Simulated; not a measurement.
# Y4In8S16, r2SCAN: a self-consistent calculation at fixed positions

Program: an electronic-structure code (development build), plane waves with its own PAW datasets. The cell is a slab in vacuum. It was generated, and needn't be a real material.

## Input

Lengths are in Å, energies in eV and positions fractional. Keys for the starting density, mixing and convergence are left out.

```yaml
crystal:
  lattice:
    - [7.842522, 0.0, 0.0]
    - [-0.242111, 10.600564, 0.0]
    - [0.0, 0.0, 19.838092]
  atoms:
    - { symbol: "Y", position: [0.100162, 0.118909, 0.036702] }
    - { symbol: "Y", position: [0.605228, 0.609651, 0.234043] }
    - { symbol: "Y", position: [0.61819, 0.361137, 0.03856] }
    - { symbol: "Y", position: [0.111703, 0.850334, 0.236738] }
    - { symbol: In, position: [0.347527, 0.731215, 0.040265] }
    - { symbol: In, position: [0.839249, 0.227283, 0.232599] }
    - { symbol: In, position: [0.852283, 0.73833, 0.044175] }
    - { symbol: In, position: [0.344889, 0.22754, 0.2366] }
    - { symbol: In, position: [0.602628, 0.987036, 0.135201] }
    - { symbol: In, position: [0.104413, 0.469188, 0.331509] }
    - { symbol: In, position: [0.103133, 0.479603, 0.137029] }
    - { symbol: In, position: [0.597373, 0.968985, 0.330176] }
    - { symbol: S, position: [0.891202, 0.500414, 0.03764] }
    - { symbol: S, position: [0.384702, 0.995886, 0.241464] }
    - { symbol: S, position: [0.389367, 0.956995, 0.042889] }
    - { symbol: S, position: [0.88195, 0.455355, 0.239344] }
    - { symbol: S, position: [0.102428, 0.714819, 0.12682] }
    - { symbol: S, position: [0.597471, 0.208783, 0.321587] }
    - { symbol: S, position: [0.619682, 0.756594, 0.118739] }
    - { symbol: S, position: [0.101582, 0.241185, 0.317721] }
    - { symbol: S, position: [0.310258, 0.492433, 0.045594] }
    - { symbol: S, position: [0.816781, 0.995183, 0.239775] }
    - { symbol: S, position: [0.819091, 0.95642, 0.042896] }
    - { symbol: S, position: [0.337515, 0.459433, 0.232311] }
    - { symbol: S, position: [0.606337, 0.212592, 0.153837] }
    - { symbol: S, position: [0.108458, 0.698752, 0.349668] }
    - { symbol: S, position: [0.109319, 0.250443, 0.152654] }
    - { symbol: S, position: [0.590495, 0.735318, 0.337602] }
kpoints:
  mp_grid: { grid: [3, 2, 1], shift: [0.5, 0.5, 0.0] }
magnetization:
  spin_polarized: false
scf:
  occupations: { method: fermi_dirac }
  lower_state_search: "off"
hamiltonian:
  pseudopotentials: { kind: paw }
  xc: r2scan
basis:
  ecutwfc: 500
```

## Result

- Free energy: -74846.5008 eV per cell, -2673.0893 eV per atom (its zero depends on the PAW datasets)
- Energy extrapolated to zero smearing: -74846.3219 eV per cell
- Valence electrons: 244
- k-points at the start of the run: 3
- Spin: not polarised

Electrons near each atom are the smooth valence density's integral over a sphere (radii in Å: Y 1.40, In 1.40, S 1.32). The spheres may overlap, only waves up to 11 Å⁻¹ are summed, and the values aren't ionic charges.

| Atom | Electrons |
|---|---|
| Y 1 | 8.67 |
| Y 2 | 8.87 |
| Y 3 | 8.72 |
| Y 4 | 8.77 |
| In 5 | 11.51 |
| In 6 | 11.60 |
| In 7 | 11.65 |
| In 8 | 11.57 |
| In 9 | 11.57 |
| In 10 | 11.43 |
| In 11 | 11.54 |
| In 12 | 11.48 |
| S 13 | 5.37 |
| S 14 | 5.54 |
| S 15 | 5.39 |
| S 16 | 5.49 |
| S 17 | 5.51 |
| S 18 | 5.33 |
| S 19 | 5.55 |
| S 20 | 5.38 |
| S 21 | 5.37 |
| S 22 | 5.48 |
| S 23 | 5.44 |
| S 24 | 5.50 |
| S 25 | 5.54 |
| S 26 | 5.23 |
| S 27 | 5.51 |
| S 28 | 5.34 |

Long-wave Fourier components of the smooth valence density, as its integral over the cell times exp(-iG·r), in electrons:

| h k l | d, Å | Re | Im |
|---|---|---|---|
| 0 0 1 | 19.838 | 82.3 | -168 |
| 0 1 0 | 10.601 | -0.09 | -0.07 |
| 0 0 2 | 9.919 | -38.7 | -50.4 |
| 0 1 1 | 9.350 | -12.4 | 9.17 |
| 0 1 -1 | 9.350 | 10.0 | 12.3 |
| 1 0 0 | 7.840 | -0.51 | 0.14 |
| 1 0 1 | 7.292 | 1.13 | 3.19 |
| 1 0 -1 | 7.292 | 1.44 | 0.18 |
| 0 1 2 | 7.243 | -1.34 | 28.9 |
| 0 1 -2 | 7.243 | -6.89 | 28.6 |
| 0 0 3 | 6.613 | 34.7 | -4.63 |
| 1 -1 0 | 6.374 | -24.0 | 24.3 |
| 1 1 0 | 6.236 | -29.2 | 14.8 |
| 1 0 2 | 6.151 | 4.64 | -0.36 |

This state isn't known to be the ground state.
